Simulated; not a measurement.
# Si2C2NH9, a composed functional: a self-consistent calculation at fixed positions

Program: an electronic-structure code (development build), plane waves with its own PAW datasets. The system is an isolated atom, molecule or cluster in a periodic box.

## Input

Lengths are in Å, energies in eV and positions fractional. Keys for the starting density, mixing and convergence are left out.

```yaml
crystal:
  lattice:
    - [11.340786, 0.0, 0.0]
    - [0.0, 10.876778, 0.0]
    - [0.0, 0.0, 13.316519]
  atoms:
    - { symbol: Si, position: [0.433959663, 0.431815752, 0.616431632] }
    - { symbol: C, position: [0.489778324, 0.591069065, 0.584372704] }
    - { symbol: "N", position: [0.55007286, 0.611714044, 0.50801539] }
    - { symbol: Si, position: [0.600575342, 0.496603082, 0.41782143] }
    - { symbol: C, position: [0.471412255, 0.429334783, 0.353214199] }
    - { symbol: H, position: [0.424687621, 0.416849118, 0.724897832] }
    - { symbol: H, position: [0.323029047, 0.415939095, 0.575615847] }
    - { symbol: H, position: [0.506842142, 0.340679239, 0.574491893] }
    - { symbol: H, position: [0.468920173, 0.663190423, 0.634696044] }
    - { symbol: H, position: [0.667900582, 0.403231401, 0.46251106] }
    - { symbol: H, position: [0.676970953, 0.556913911, 0.342562212] }
    - { symbol: H, position: [0.48621591, 0.42849773, 0.275102168] }
    - { symbol: H, position: [0.389492577, 0.482257225, 0.368330081] }
    - { symbol: H, position: [0.460236399, 0.336809577, 0.379743271] }
kpoints:
  mp_grid: { grid: [1, 1, 1], shift: [0.0, 0.0, 0.0] }
magnetization:
  spin_polarized: false
scf:
  occupations: { method: fermi_dirac }
  lower_state_search: "off"
hamiltonian:
  pseudopotentials: { kind: paw }
  xc: { exchange: r2scan, correlation: pbesol }
basis:
  ecutwfc: 500
```

## Result

- Free energy: -2319.2767 eV per cell, -165.6626 eV per atom (its zero depends on the PAW datasets)
- Energy extrapolated to zero smearing: -2319.2767 eV per cell
- Valence electrons: 30
- k-points at the start of the run: 1
- Spin: not polarised

Electrons near each atom are the smooth valence density's integral over a sphere (radii in Å: Si 1.40, C 1.06, N 1.02, H 0.66). The spheres may overlap, only waves up to 11 Å⁻¹ are summed, and the values aren't ionic charges.

| Atom | Electrons |
|---|---|
| Si 1 | 4.37 |
| C 2 | 4.81 |
| N 3 | 5.37 |
| Si 4 | 4.45 |
| C 5 | 4.61 |
| H 6 | 0.75 |
| H 7 | 0.80 |
| H 8 | 0.79 |
| H 9 | 0.93 |
| H 10 | 0.80 |
| H 11 | 0.75 |
| H 12 | 0.92 |
| H 13 | 0.85 |
| H 14 | 0.89 |

Long-wave Fourier components of the smooth valence density, as its integral over the cell times exp(-iG·r), in electrons:

| h k l | d, Å | Re | Im |
|---|---|---|---|
| 0 0 1 | 13.316 | -22.3 | -1.09 |
| 1 0 0 | 11.341 | -25.3 | 0.65 |
| 0 1 0 | 10.877 | -24.0 | -0.48 |
| 1 0 1 | 8.634 | 21.3 | -0.92 |
| 1 0 -1 | 8.634 | 16.1 | -1.97 |
| 0 1 1 | 8.424 | 15.7 | 0.49 |
| 0 1 -1 | 8.424 | 19.5 | -2.62 |
| 1 1 0 | 7.850 | 17.8 | -0.63 |
| 1 -1 0 | 7.850 | 22.3 | -0.51 |
| 1 1 1 | 6.762 | -13.1 | 1.61 |
| 1 1 -1 | 6.762 | -13.0 | 3.68 |
| 1 -1 1 | 6.762 | -20.6 | -1.25 |
| 1 -1 -1 | 6.762 | -11.8 | 0.65 |
| 0 0 2 | 6.658 | 7.05 | 0.23 |

This state isn't known to be the ground state.
